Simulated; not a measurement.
# Cr2S4SnFe, r2SCAN +U: a self-consistent calculation at fixed positions

Program: an electronic-structure code (development build), plane waves with its own PAW datasets. The cell is a known structure type with other elements put in, at an estimated volume. It was generated, and needn't be a real material.

## Input

Lengths are in Å, energies in eV and positions fractional. Keys for the starting density, mixing and convergence are left out.

```yaml
crystal:
  lattice:
    - [5.37345872, 0.0, 0.0]
    - [0.0, 5.37345872, 0.0]
    - [0.0, 0.0, 5.37345872]
  atoms:
    - { symbol: Cr, position: [0.0, 0.5, 0.5003] }
    - { symbol: Cr, position: [0.5, 0.0, 0.4997] }
    - { symbol: S, position: [0.2552, 0.2551, 0.2554] }
    - { symbol: S, position: [0.2551, 0.7448, 0.7446] }
    - { symbol: S, position: [0.7448, 0.7449, 0.2554] }
    - { symbol: S, position: [0.7449, 0.2552, 0.7446] }
    - { symbol: Sn, position: [0.0, 0.0, 0.0] }
    - { symbol: Fe, position: [0.5, 0.5, 0.0] }
kpoints:
  mp_grid: { grid: [4, 4, 4], shift: [0.5, 0.5, 0.5] }
magnetization:
  spin_polarized: true
scf:
  occupations: { method: gaussian, width: 0.0909 }
hamiltonian:
  pseudopotentials: { kind: paw }
  xc: r2scan
  hubbard:
    projectors: all-electron-ortho-atomic
    sites:
      - { species: Cr, l: d, u_eff: 4.79 }
      - { species: Fe, l: d, u_eff: 6.4 }
basis:
  ecutwfc: 500
```

## Result

- Free energy: -20911.6007 eV per cell, -2613.9501 eV per atom (its zero depends on the PAW datasets)
- Energy extrapolated to zero smearing: -20911.6007 eV per cell
- Valence electrons: 82
- k-points at the start of the run: 32 (the crystal's symmetry wasn't imposed)
- Spin: collinear
- Total spin moment of the cell: about -4.0 μB

Electrons near each atom are the smooth valence density's integral over a sphere (radii in Å: Cr 1.40, S 1.32, Sn 1.40, Fe 1.40). The spheres may overlap, only waves up to 11 Å⁻¹ are summed, and the values aren't ionic charges. The spin moments are the program's own, from other spheres that don't overlap.

| Atom | Electrons | Spin moment, μB |
|---|---|---|
| Cr 1 | 13.57 | -3.69 |
| Cr 2 | 13.56 | 3.65 |
| S 3 | 5.67 | -0.02 |
| S 4 | 5.67 | -0.02 |
| S 5 | 5.67 | -0.02 |
| S 6 | 5.67 | -0.02 |
| Sn 7 | 12.47 | 0.00 |
| Fe 8 | 15.42 | -3.50 |

Long-wave Fourier components of the smooth valence density, as its integral over the cell times exp(-iG·r), in electrons:

| h k l | d, Å | Re | Im |
|---|---|---|---|
| 0 0 1 | 5.373 | 0.46 | 0.00 |
| 0 1 0 | 5.373 | -3.29 | 0.00 |
| 1 0 0 | 5.373 | -3.30 | 0.00 |
| 0 1 1 | 3.800 | -3.04 | -0.05 |
| 0 1 -1 | 3.800 | -3.04 | 0.05 |
| 1 0 1 | 3.800 | -3.09 | 0.05 |
| 1 0 -1 | 3.800 | -3.09 | -0.05 |
| 1 1 0 | 3.800 | 0.55 | 0.00 |
| 1 -1 0 | 3.800 | 0.55 | 0.00 |
| 1 1 1 | 3.102 | 39.2 | 11.3 |
| 1 1 -1 | 3.102 | 39.2 | -11.3 |
| 1 -1 1 | 3.102 | 39.2 | -11.3 |
| 1 -1 -1 | 3.102 | 39.2 | 11.3 |
| 0 0 2 | 2.687 | 26.9 | 0.00 |

This state isn't known to be the ground state.
